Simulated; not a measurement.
# Eu2In4V4, r2SCAN: a self-consistent calculation at fixed positions

Program: an electronic-structure code (development build), plane waves with its own PAW datasets. The cell is a known structure type with other elements put in, then strained and with its atoms displaced. It was generated, and needn't be a real material.

## Input

Lengths are in Å, energies in eV and positions fractional. Keys for the starting density, mixing and convergence are left out.

```yaml
crystal:
  lattice:
    - [4.114436, -0.000756, -0.001622]
    - [-2.057873, 3.563603, -0.002634]
    - [-0.006899, -0.016915, 17.481998]
  atoms:
    - { symbol: Eu, position: [0.03255, 0.059024, 0.508975] }
    - { symbol: Eu, position: [0.986813, 0.050733, 0.002076] }
    - { symbol: In, position: [0.720187, 0.339206, 0.332029] }
    - { symbol: In, position: [0.307822, 0.618824, 0.828434] }
    - { symbol: In, position: [0.639792, 0.277046, 0.167107] }
    - { symbol: In, position: [0.308583, 0.68098, 0.675912] }
    - { symbol: V, position: [0.268523, 0.687169, 0.396789] }
    - { symbol: V, position: [0.693006, 0.373569, 0.881966] }
    - { symbol: V, position: [0.345252, 0.638639, 0.101873] }
    - { symbol: V, position: [0.632159, 0.280988, 0.604764] }
kpoints:
  mp_grid: { grid: [5, 5, 1], shift: [0.0, 0.0, 0.5] }
magnetization:
  spin_polarized: false
scf:
  occupations: { method: fermi_dirac }
  lower_state_search: standard
hamiltonian:
  pseudopotentials: { kind: paw }
  xc: r2scan
basis:
  ecutwfc: 500
```

## Result

- Free energy: -51648.0962 eV per cell, -5164.8096 eV per atom (its zero depends on the PAW datasets)
- Energy extrapolated to zero smearing: -51647.7269 eV per cell
- Valence electrons: 138
- k-points at the start of the run: 13
- Spin: not polarised

Electrons near each atom are the smooth valence density's integral over a sphere (radii in Å: Eu 1.40, In 1.40, V 1.40). The spheres may overlap, only waves up to 11 Å⁻¹ are summed, and the values aren't ionic charges.

| Atom | Electrons |
|---|---|
| Eu 1 | 14.89 |
| Eu 2 | 14.82 |
| In 3 | 11.71 |
| In 4 | 11.80 |
| In 5 | 11.63 |
| In 6 | 11.64 |
| V 7 | 12.10 |
| V 8 | 12.08 |
| V 9 | 12.08 |
| V 10 | 12.07 |

Long-wave Fourier components of the smooth valence density, as its integral over the cell times exp(-iG·r), in electrons:

| h k l | d, Å | Re | Im |
|---|---|---|---|
| 0 0 1 | 17.482 | -0.23 | 2.29 |
| 0 0 2 | 8.741 | 16.0 | -1.46 |
| 0 0 3 | 5.827 | -2.14 | -2.50 |
| 0 0 4 | 4.370 | -27.8 | -6.76 |
| 1 -1 0 | 3.564 | -20.3 | 5.52 |
| 0 1 0 | 3.563 | -13.1 | -9.62 |
| 1 0 0 | 3.563 | -7.24 | -3.70 |
| 0 0 5 | 3.496 | 0.64 | -0.50 |
| 0 1 -1 | 3.493 | 1.23 | 3.24 |
| 1 -1 1 | 3.492 | 1.60 | 9.34 |
| 1 0 -1 | 3.492 | -9.94 | 5.28 |
| 1 -1 -1 | 3.492 | 11.9 | 3.34 |
| 0 1 1 | 3.490 | -11.2 | -2.49 |
| 1 0 1 | 3.490 | 4.69 | 3.10 |

This state isn't known to be the ground state.
